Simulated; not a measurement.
# Ag2Sb2Ba2, PBEsol: a self-consistent calculation at fixed positions

Program: an electronic-structure code (development build), plane waves with its own PAW datasets. The cell is disordered. It was generated, and needn't be a real material.

## Input

Lengths are in Å, energies in eV and positions fractional. Keys for the starting density, mixing and convergence are left out.

```yaml
crystal:
  lattice:
    - [5.683402, 1.244108, 0.279196]
    - [0.631585, 6.4069, 0.106281]
    - [0.103561, -0.607506, 5.362816]
  atoms:
    - { symbol: Ag, position: [0.930483, 0.655024, 0.780596] }
    - { symbol: Ag, position: [0.073572, 0.035998, 0.703201] }
    - { symbol: Sb, position: [0.621271, 0.159162, 0.016211] }
    - { symbol: Sb, position: [0.653, 0.979178, 0.487034] }
    - { symbol: Ba, position: [0.050707, 0.339298, 0.239539] }
    - { symbol: Ba, position: [0.404589, 0.712499, 0.087308] }
kpoints:
  mp_grid: { grid: [3, 3, 4], shift: [0.0, 0.5, 0.0] }
magnetization:
  spin_polarized: false
scf:
  occupations: { method: fermi_dirac, width: 0.0348 }
  lower_state_search: "off"
hamiltonian:
  pseudopotentials: { kind: paw }
  xc: pbesol
basis:
  ecutwfc: 420
```

## Result

- Free energy: -39586.9913 eV per cell, -6597.8319 eV per atom (its zero depends on the PAW datasets)
- Energy extrapolated to zero smearing: -39586.9904 eV per cell
- Valence electrons: 88
- k-points at the start of the run: 19
- Spin: not polarised

Electrons near each atom are the smooth valence density's integral over a sphere (radii in Å: Ag 1.40, Sb 1.40, Ba 1.40). The spheres may overlap, only waves up to 11 Å⁻¹ are summed, and the values aren't ionic charges.

| Atom | Electrons |
|---|---|
| Ag 1 | 18.05 |
| Ag 2 | 18.03 |
| Sb 3 | 13.20 |
| Sb 4 | 13.10 |
| Ba 5 | 7.41 |
| Ba 6 | 7.39 |

Long-wave Fourier components of the smooth valence density, as the integral over the cell of the density times exp(-iG·r), in electrons:

| h k l | d, Å | Re | Im |
|---|---|---|---|
| 0 1 0 | 6.085 | 21.2 | 1.93 |
| 1 0 0 | 5.524 | 14.7 | 12.5 |
| 0 0 1 | 5.359 | 4.65 | 19.6 |
| 1 1 0 | 4.935 | -7.55 | 10.4 |
| 0 1 -1 | 4.266 | -0.53 | -11.0 |
| 1 0 1 | 4.000 | -7.59 | 23.9 |
| 0 1 1 | 3.815 | -22.8 | 3.94 |
| 1 0 -1 | 3.709 | -4.68 | -24.6 |
| 1 1 -1 | 3.674 | 7.44 | 3.11 |
| 1 1 1 | 3.588 | 4.54 | 4.35 |
| 1 -1 0 | 3.569 | -5.76 | -2.17 |
| 1 -1 1 | 3.141 | 11.4 | 4.18 |
| 1 2 0 | 3.111 | 11.5 | -7.27 |
| 0 2 0 | 3.042 | 6.96 | -21.5 |

This state isn't known to be the ground state.
